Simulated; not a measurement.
# Gd2Sc2, PBE: a self-consistent calculation at fixed positions

Program: an electronic-structure code (development build), plane waves with its own PAW datasets. The cell is a known structure type with other elements put in, at an estimated volume. It was generated, and needn't be a real material.

## Input

Lengths are in Å, energies in eV and positions fractional. Keys for the starting density, mixing and convergence are left out.

```yaml
crystal:
  lattice:
    - [0.0, 5.8416182, 5.8416182]
    - [2.9208091, 0.0, 2.9208091]
    - [2.9208091, 2.9208091, 0.0]
  atoms:
    - { symbol: Gd, position: [0.0, 0.0, 0.0] }
    - { symbol: Gd, position: [0.5, 0.0, 0.0] }
    - { symbol: Sc, position: [0.25, 0.5, 0.5] }
    - { symbol: Sc, position: [0.75, 0.5, 0.5] }
kpoints:
  mp_grid: { grid: [3, 5, 5], shift: [0.0, 0.5, 0.5] }
magnetization:
  spin_polarized: true
scf:
  occupations: { method: fermi_dirac }
hamiltonian:
  pseudopotentials: { kind: paw }
  xc: pbe
basis:
  ecutwfc: 420
```

## Result

- Free energy: -22932.8987 eV per cell, -5733.2247 eV per atom (its zero depends on the PAW datasets)
- Energy extrapolated to zero smearing: -22932.7899 eV per cell
- Valence electrons: 58
- k-points at the start of the run: 38 (the crystal's symmetry wasn't imposed)
- Spin: collinear
- Total spin moment of the cell: about 0.0 μB

Electrons near each atom are the smooth valence density's integral over a sphere (radii in Å: Gd 1.40, Sc 1.40). The spheres may overlap, only waves up to 11 Å⁻¹ are summed, and the values aren't ionic charges. The spin moments are the program's own, from other spheres that don't overlap.

| Atom | Electrons | Spin moment, μB |
|---|---|---|
| Gd 1 | 16.00 | 7.33 |
| Gd 2 | 16.00 | -7.33 |
| Sc 3 | 9.73 | 0.00 |
| Sc 4 | 9.73 | 0.00 |

Long-wave Fourier components of the smooth valence density, as its integral over the cell times exp(-iG·r), in electrons:

| h k l | d, Å | Re | Im |
|---|---|---|---|
| 0 1 0 | 3.373 | 9.03 | 0.00 |
| 2 0 0 | 3.373 | 8.98 | 0.00 |
| 2 1 1 | 3.373 | 9.02 | 0.00 |
| 0 0 1 | 3.373 | 9.03 | 0.00 |
| 0 1 1 | 2.921 | 32.5 | 0.00 |
| 2 0 1 | 2.921 | 32.5 | 0.00 |
| 2 1 0 | 2.921 | 32.5 | 0.00 |
| 0 1 -1 | 2.065 | 22.3 | 0.00 |
| 2 0 -1 | 2.065 | 22.3 | 0.00 |
| 2 1 2 | 2.065 | 22.3 | 0.00 |
| 2 2 1 | 2.065 | 22.3 | 0.00 |
| 2 -1 0 | 2.065 | 22.3 | 0.00 |
| 4 1 1 | 2.065 | 22.3 | 0.00 |
| 0 2 1 | 1.761 | 3.61 | 0.00 |

This state isn't known to be the ground state.
